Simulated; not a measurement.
# In2Zr2Se2, HSE06: a self-consistent calculation at fixed positions

Program: an electronic-structure code (development build), plane waves with its own PAW datasets. The cell is a known structure type with other elements put in, at an estimated volume. It was generated, and needn't be a real material.

## Input

Lengths are in Å, energies in eV and positions fractional. Keys for the starting density, mixing and convergence are left out.

```yaml
crystal:
  lattice:
    - [3.84331, 0.0, 0.0]
    - [0.0, 3.84331, 0.0]
    - [0.0, 0.0, 8.58235]
  atoms:
    - { symbol: In, position: [0.0, 0.0, 0.0] }
    - { symbol: In, position: [0.5, 0.5, 0.0] }
    - { symbol: Zr, position: [0.0, 0.5, 0.268] }
    - { symbol: Zr, position: [0.5, 0.0, 0.732] }
    - { symbol: Se, position: [0.0, 0.5, 0.618] }
    - { symbol: Se, position: [0.5, 0.0, 0.382] }
kpoints:
  mp_grid: { grid: [3, 3, 1], shift: [0, 0, 0] }
magnetization:
  spin_polarized: false
scf:
  occupations: { method: fermi_dirac, width: 0.0996 }
hamiltonian:
  pseudopotentials: { kind: paw }
  xc: hse06
basis:
  ecutwfc: 420
```

## Result

The hybrid ran on the mesh above. Its free energy and density were then corrected to a 5×5×2 mesh, by adding the change that a PBE run showed between the two meshes.

- Free energy: -30521.3066 eV per cell, -5086.8844 eV per atom (its zero depends on the PAW datasets)
- Valence electrons: 82
- k-points at the start of the run: 3
- Spin: not polarised

Electrons near each atom are the smooth valence density's integral over a sphere (radii in Å: In 1.40, Zr 1.40, Se 1.40). The spheres may overlap, only waves up to 11 Å⁻¹ are summed, and the values aren't ionic charges.

| Atom | Electrons |
|---|---|
| In 1 | 11.87 |
| In 2 | 11.87 |
| Zr 3 | 9.82 |
| Zr 4 | 9.82 |
| Se 5 | 15.10 |
| Se 6 | 15.10 |

Long-wave Fourier components of the smooth valence density, as its integral over the cell times exp(-iG·r), in electrons:

| h k l | d, Å | Re | Im |
|---|---|---|---|
| 0 0 1 | 8.582 | -0.72 | 0.00 |
| 0 0 2 | 4.291 | 5.88 | 0.00 |
| 0 1 1 | 3.508 | 0.00 | -2.49 |
| 0 1 -1 | 3.508 | 0.00 | 2.49 |
| 1 0 1 | 3.508 | 0.00 | 2.49 |
| 1 0 -1 | 3.508 | 0.00 | -2.49 |
| 0 1 2 | 2.863 | 0.00 | 18.6 |
| 0 1 -2 | 2.863 | 0.00 | -18.6 |
| 1 0 2 | 2.863 | 0.00 | -18.6 |
| 1 0 -2 | 2.863 | 0.00 | 18.6 |
| 0 0 3 | 2.861 | 30.6 | 0.00 |
| 1 1 0 | 2.718 | -16.8 | 0.00 |
| 1 -1 0 | 2.718 | -16.8 | 0.00 |
| 1 1 1 | 2.591 | 28.7 | 0.00 |

This state isn't known to be the ground state.
